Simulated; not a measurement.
# Mg6Nd2, PBE: a self-consistent calculation at fixed positions

Program: an electronic-structure code (development build), plane waves with its own PAW datasets. The cell is a known structure type with other elements put in, at an estimated volume. It was generated, and needn't be a real material.

## Input

Lengths are in Å, energies in eV and positions fractional. Keys for the starting density, mixing and convergence are left out.

```yaml
crystal:
  lattice:
    - [3.69264479, 7.38528957, 3.69264479]
    - [3.69264479, 0.0, 3.69264479]
    - [-3.69264479, 0.0, 3.69264479]
  atoms:
    - { symbol: Mg, position: [0.0, 0.5, 0.5] }
    - { symbol: Mg, position: [0.5, 0.5, 0.0] }
    - { symbol: Nd, position: [0.0, 0.0, 0.0], spin: 3.0 }
    - { symbol: Nd, position: [0.5, 0.0, 0.5], spin: -3.0 }
    - { symbol: Mg, position: [0.25, 0.25, 0.0] }
    - { symbol: Mg, position: [0.75, 0.25, 0.5] }
    - { symbol: Mg, position: [0.25, 0.75, 0.5] }
    - { symbol: Mg, position: [0.75, 0.75, 0.0] }
kpoints:
  mp_grid: { grid: [3, 4, 4], shift: [0.0, 0.5, 0.5] }
magnetization:
  spin_polarized: true
scf:
  occupations: { method: fermi_dirac }
hamiltonian:
  pseudopotentials: { kind: paw }
  xc: pbe
basis:
  ecutwfc: 420
```

## Result

- Free energy: -26205.6940 eV per cell, -3275.7118 eV per atom (its zero depends on the PAW datasets)
- Energy extrapolated to zero smearing: -26205.5251 eV per cell
- Valence electrons: 88
- k-points at the start of the run: 24 (the crystal's symmetry wasn't imposed)
- Spin: collinear
- Total spin moment of the cell: about 0.0 μB

Electrons near each atom are the smooth valence density's integral over a sphere (radii in Å: Mg 1.40, Nd 1.40). The spheres may overlap, only waves up to 11 Å⁻¹ are summed, and the values aren't ionic charges. The spin moments are the program's own, from other spheres that don't overlap.

| Atom | Electrons | Spin moment, μB |
|---|---|---|
| Mg 1 | 8.84 | -0.01 |
| Mg 2 | 8.84 | 0.01 |
| Nd 3 | 11.62 | 3.46 |
| Nd 4 | 11.62 | -3.46 |
| Mg 5 | 8.94 | 0.00 |
| Mg 6 | 8.94 | 0.00 |
| Mg 7 | 8.94 | 0.00 |
| Mg 8 | 8.94 | 0.00 |

Long-wave Fourier components of the smooth valence density, as its integral over the cell times exp(-iG·r), in electrons:

| h k l | d, Å | Re | Im |
|---|---|---|---|
| 0 1 0 | 4.264 | 2.15 | 0.00 |
| 1 0 1 | 4.264 | 2.15 | 0.00 |
| 1 0 -1 | 4.264 | 2.15 | 0.00 |
| 2 1 0 | 4.264 | 2.16 | 0.00 |
| 1 1 1 | 3.693 | 0.91 | 0.00 |
| 1 1 -1 | 3.693 | 0.91 | 0.00 |
| 2 0 0 | 3.693 | 0.91 | 0.00 |
| 0 0 2 | 2.611 | 50.6 | 0.00 |
| 2 2 0 | 2.611 | 50.6 | 0.00 |
| 1 -1 1 | 2.611 | 50.5 | 0.00 |
| 1 -1 -1 | 2.611 | 50.5 | 0.00 |
| 3 1 1 | 2.611 | 50.6 | 0.00 |
| 3 1 -1 | 2.611 | 50.6 | 0.00 |
| 0 1 2 | 2.227 | -3.83 | 0.00 |

This state isn't known to be the ground state. An open f shell has many self-consistent states, and a run often ends in a higher one.
